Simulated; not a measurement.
# HSc2C2, a composed functional: a self-consistent calculation at fixed positions

Program: an electronic-structure code (development build), plane waves with its own PAW datasets. The cell is a known structure type with other elements put in, at an estimated volume. It was generated, and needn't be a real material.

## Input

Lengths are in Å, energies in eV and positions fractional. Keys for the starting density, mixing and convergence are left out.

```yaml
crystal:
  lattice:
    - [0.0, 3.324227, 0.0]
    - [3.324227, 0.0, 0.0]
    - [1.662113, 1.662113, -5.334365]
  atoms:
    - { symbol: H, position: [0.0, 0.0, 0.0] }
    - { symbol: Sc, position: [0.34759, 0.34759, 0.30482] }
    - { symbol: Sc, position: [0.65241, 0.65241, 0.69518] }
    - { symbol: C, position: [0.13816, 0.13816, 0.72368] }
    - { symbol: C, position: [0.86184, 0.86184, 0.27632] }
kpoints:
  mp_grid: { grid: [6, 6, 4], shift: [0.0, 0.0, 0.5] }
magnetization:
  spin_polarized: false
scf:
  occupations: { method: gaussian, width: 0.0171 }
  lower_state_search: "off"
hamiltonian:
  pseudopotentials: { kind: paw }
  xc: { exchange: r2scan, correlation: pbesol }
basis:
  ecutwfc: 500
```

## Result

- Free energy: -4809.6044 eV per cell, -961.9209 eV per atom (its zero depends on the PAW datasets)
- Energy extrapolated to zero smearing: -4809.6041 eV per cell
- Valence electrons: 31
- k-points at the start of the run: 42
- Spin: not polarised

Electrons near each atom are the smooth valence density's integral over a sphere (radii in Å: H 0.66, Sc 1.40, C 1.06). The spheres may overlap, only waves up to 11 Å⁻¹ are summed, and the values aren't ionic charges.

| Atom | Electrons |
|---|---|
| H 1 | 0.62 |
| Sc 2 | 9.76 |
| Sc 3 | 9.76 |
| C 4 | 3.78 |
| C 5 | 3.78 |

Long-wave Fourier components of the smooth valence density, as its integral over the cell times exp(-iG·r), in electrons:

| h k l | d, Å | Re | Im |
|---|---|---|---|
| 0 0 1 | 5.334 | -6.53 | 0.00 |
| 0 1 1 | 3.174 | -3.47 | 0.00 |
| 1 0 1 | 3.174 | -3.47 | 0.00 |
| 0 1 0 | 3.174 | -3.47 | 0.00 |
| 1 0 0 | 3.174 | -3.47 | 0.00 |
| 0 0 2 | 2.667 | -12.6 | 0.00 |
| 0 1 2 | 2.429 | 7.40 | 0.00 |
| 0 1 -1 | 2.429 | 7.40 | 0.00 |
| 1 0 2 | 2.429 | 7.40 | 0.00 |
| 1 0 -1 | 2.429 | 7.40 | 0.00 |
| 1 1 1 | 2.351 | 13.7 | 0.00 |
| 1 -1 0 | 2.351 | 13.7 | 0.00 |
| 1 1 0 | 2.151 | -3.20 | 0.00 |
| 1 1 2 | 2.151 | -3.20 | 0.00 |

This state isn't known to be the ground state.
